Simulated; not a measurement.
# NaS2Cr, a composed functional: a self-consistent calculation at fixed positions

Program: an electronic-structure code (development build), plane waves with its own PAW datasets. The cell matches entry 1538537 of the Crystallography Open Database, at 1.045 times its volume per atom.

## Input

Lengths are in Å, energies in eV and positions fractional. Keys for the starting density, mixing and convergence are left out.

```yaml
crystal:
  lattice:
    - [1.7932806, 1.03535314, 6.59329502]
    - [-1.7932806, 1.03535314, 6.59329502]
    - [0.0, -2.07070629, 6.59329502]
  atoms:
    - { symbol: Na, position: [0.5, 0.5, 0.5], spin: 0.0 }
    - { symbol: S, position: [0.263, 0.263, 0.263], spin: 0.0 }
    - { symbol: S, position: [0.737, 0.737, 0.737], spin: 0.0 }
    - { symbol: Cr, position: [0.0, 0.0, 0.0], spin: 3.0 }
kpoints:
  mp_grid: { grid: [4, 4, 4], shift: [0, 0, 0] }
magnetization:
  spin_polarized: true
scf:
  occupations: { method: cold, width: 0.0324 }
hamiltonian:
  pseudopotentials: { kind: paw }
  xc:
    exchange: pbe
    correlation: pbe
    exx: { coeff: 0.157, omega: 0.24 }
basis:
  ecutwfc: 420
```

## Result

The hybrid ran on the mesh above. Its free energy and density were then corrected to a 6×6×6 mesh, by adding the change that a PBE run showed between the two meshes.

- Free energy: -6672.6084 eV per cell, -1668.1521 eV per atom (its zero depends on the PAW datasets)
- Valence electrons: 35
- k-points at the start of the run: 13
- Spin: collinear
- Total spin moment of the cell: about 3.0 μB

Electrons near each atom are the smooth valence density's integral over a sphere (radii in Å: Na 1.40, S 1.32, Cr 1.40). The spheres may overlap, only waves up to 11 Å⁻¹ are summed, and the values aren't ionic charges. The spin moments are the program's own, from other spheres that don't overlap.

| Atom | Electrons | Spin moment, μB |
|---|---|---|
| Na 1 | 8.32 | 0.00 |
| S 2 | 5.40 | -0.10 |
| S 3 | 5.40 | -0.10 |
| Cr 4 | 13.11 | 2.92 |

Long-wave Fourier components of the smooth valence density, as its integral over the cell times exp(-iG·r), in electrons:

| h k l | d, Å | Re | Im |
|---|---|---|---|
| 1 1 1 | 6.593 | 6.88 | 0.00 |
| 2 2 2 | 3.297 | 11.3 | 0.00 |
| 0 1 0 | 3.068 | 2.27 | 0.00 |
| 1 0 0 | 3.068 | 2.27 | 0.00 |
| 0 0 1 | 3.068 | 2.27 | 0.00 |
| 1 0 1 | 2.963 | 10.7 | 0.00 |
| 0 1 1 | 2.963 | 10.7 | 0.00 |
| 1 1 0 | 2.963 | 10.7 | 0.00 |
| 2 1 1 | 2.630 | 18.6 | 0.00 |
| 1 2 1 | 2.630 | 18.6 | 0.00 |
| 1 1 2 | 2.630 | 18.6 | 0.00 |
| 2 1 2 | 2.443 | 0.61 | 0.00 |
| 1 2 2 | 2.443 | 0.61 | 0.00 |
| 2 2 1 | 2.443 | 0.61 | 0.00 |

This state isn't known to be the ground state.
